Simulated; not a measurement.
# Rb2Na2S2, r2SCAN: a self-consistent calculation at fixed positions

Program: an electronic-structure code (development build), plane waves with its own PAW datasets. The cell is strained, with displaced atoms. It was generated, and needn't be a real material.

## Input

Lengths are in Å, energies in eV and positions fractional. Keys for the starting density, mixing and convergence are left out.

```yaml
crystal:
  lattice:
    - [4.736059, -0.082312, 0.008849]
    - [-0.082312, 4.790659, -0.117785]
    - [0.014244, -0.189595, 7.671428]
  atoms:
    - { symbol: Rb, position: [0.997778, 0.497323, 0.656928] }
    - { symbol: Rb, position: [0.452007, 0.994274, 0.345991] }
    - { symbol: Na, position: [0.009372, 0.98764, 0.975008] }
    - { symbol: Na, position: [0.435048, 0.47871, 0.979863] }
    - { symbol: S, position: [0.013461, 0.432346, 0.223897] }
    - { symbol: S, position: [0.502371, 0.963599, 0.822966] }
kpoints:
  mp_grid: { grid: [4, 4, 3], shift: [0.5, 0.0, 0.5] }
magnetization:
  spin_polarized: false
scf:
  occupations: { method: fermi_dirac }
  lower_state_search: "off"
hamiltonian:
  pseudopotentials: { kind: paw }
  xc: r2scan
basis:
  ecutwfc: 500
```

## Result

- Free energy: -11352.0011 eV per cell, -1892.0002 eV per atom (its zero depends on the PAW datasets)
- Energy extrapolated to zero smearing: -11352.0011 eV per cell
- Valence electrons: 48
- k-points at the start of the run: 24
- Spin: not polarised

Electrons near each atom are the smooth valence density's integral over a sphere (radii in Å: Rb 1.40, Na 1.40, S 1.32). The spheres may overlap, only waves up to 11 Å⁻¹ are summed, and the values aren't ionic charges.

| Atom | Electrons |
|---|---|
| Rb 1 | 7.47 |
| Rb 2 | 7.47 |
| Na 3 | 8.37 |
| Na 4 | 8.35 |
| S 5 | 5.27 |
| S 6 | 5.33 |

Long-wave Fourier components of the smooth valence density, as the integral over the cell of the density times exp(-iG·r), in electrons:

| h k l | d, Å | Re | Im |
|---|---|---|---|
| 0 0 1 | 7.664 | 11.4 | 1.83 |
| 0 1 0 | 4.784 | 0.36 | -1.18 |
| 1 0 0 | 4.734 | 0.85 | -5.60 |
| 0 1 -1 | 4.151 | 3.39 | 1.45 |
| 1 0 1 | 4.032 | -2.02 | -0.75 |
| 1 0 -1 | 4.023 | 0.77 | -4.15 |
| 0 1 1 | 3.972 | -1.14 | -2.18 |
| 0 0 2 | 3.832 | 3.80 | 5.99 |
| 1 -1 0 | 3.425 | -2.07 | 2.15 |
| 1 1 0 | 3.308 | -2.37 | 0.26 |
| 1 -1 1 | 3.171 | 16.2 | 3.75 |
| 1 -1 -1 | 3.084 | 16.5 | 0.43 |
| 1 1 -1 | 3.074 | 17.3 | 2.38 |
| 0 1 -2 | 3.065 | 1.88 | -11.1 |

This state isn't known to be the ground state.
